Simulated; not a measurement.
# Mo2S4, a composed functional: a self-consistent calculation at fixed positions

Program: an electronic-structure code (development build), plane waves with its own PAW datasets. The cell is strained, with displaced atoms. It was generated, and needn't be a real material.

## Input

Lengths are in Å, energies in eV and positions fractional. Keys for the starting density, mixing and convergence are left out.

```yaml
crystal:
  lattice:
    - [4.595196, 2.643437, 0.202324]
    - [-1.603945, 2.768512, -0.004827]
    - [-1.368102, 1.048253, 5.932193]
  atoms:
    - { symbol: Mo, position: [0.00643, 0.898237, 0.011233] }
    - { symbol: Mo, position: [0.479143, 0.487189, 0.979157] }
    - { symbol: S, position: [0.381713, 0.855927, 0.238853] }
    - { symbol: S, position: [0.879635, 0.392741, 0.267124] }
    - { symbol: S, position: [0.144895, 0.599211, 0.75059] }
    - { symbol: S, position: [0.609708, 0.138574, 0.751249] }
kpoints:
  mp_grid: { grid: [4, 6, 3], shift: [0.5, 0.5, 0.5] }
magnetization:
  spin_polarized: false
scf:
  occupations: { method: fermi_dirac }
  lower_state_search: "off"
hamiltonian:
  pseudopotentials: { kind: paw }
  xc: { exchange: b88, correlation: lda }
basis:
  ecutwfc: 420
```

## Result

- Free energy: -13725.3025 eV per cell, -2287.5504 eV per atom (its zero depends on the PAW datasets)
- Energy extrapolated to zero smearing: -13725.2620 eV per cell
- Valence electrons: 52
- k-points at the start of the run: 36
- Spin: not polarised

Electrons near each atom are the smooth valence density's integral over a sphere (radii in Å: Mo 1.40, S 1.32). The spheres may overlap, only waves up to 11 Å⁻¹ are summed, and the values aren't ionic charges.

| Atom | Electrons |
|---|---|
| Mo 1 | 13.25 |
| Mo 2 | 13.50 |
| S 3 | 5.71 |
| S 4 | 5.64 |
| S 5 | 5.80 |
| S 6 | 5.75 |

Long-wave Fourier components of the smooth valence density, as its integral over the cell times exp(-iG·r), in electrons:

| h k l | d, Å | Re | Im |
|---|---|---|---|
| 0 0 1 | 5.955 | 23.3 | 0.76 |
| 1 0 0 | 5.291 | -0.72 | -2.62 |
| 1 0 -1 | 4.106 | -1.10 | 0.37 |
| 1 0 1 | 3.821 | 0.29 | -4.54 |
| 0 1 0 | 3.092 | -2.52 | 4.16 |
| 0 1 1 | 3.088 | 0.20 | 2.99 |
| 0 0 2 | 2.978 | 4.66 | 1.17 |
| 1 -1 -1 | 2.693 | 12.6 | -4.56 |
| 1 1 0 | 2.688 | 12.2 | 5.47 |
| 1 0 -2 | 2.679 | 0.88 | 1.40 |
| 1 -1 0 | 2.652 | 3.63 | -3.58 |
| 2 0 0 | 2.646 | 13.4 | 1.30 |
| 1 1 1 | 2.642 | 3.81 | 5.89 |
| 1 0 2 | 2.518 | 0.24 | -2.94 |

This state isn't known to be the ground state.
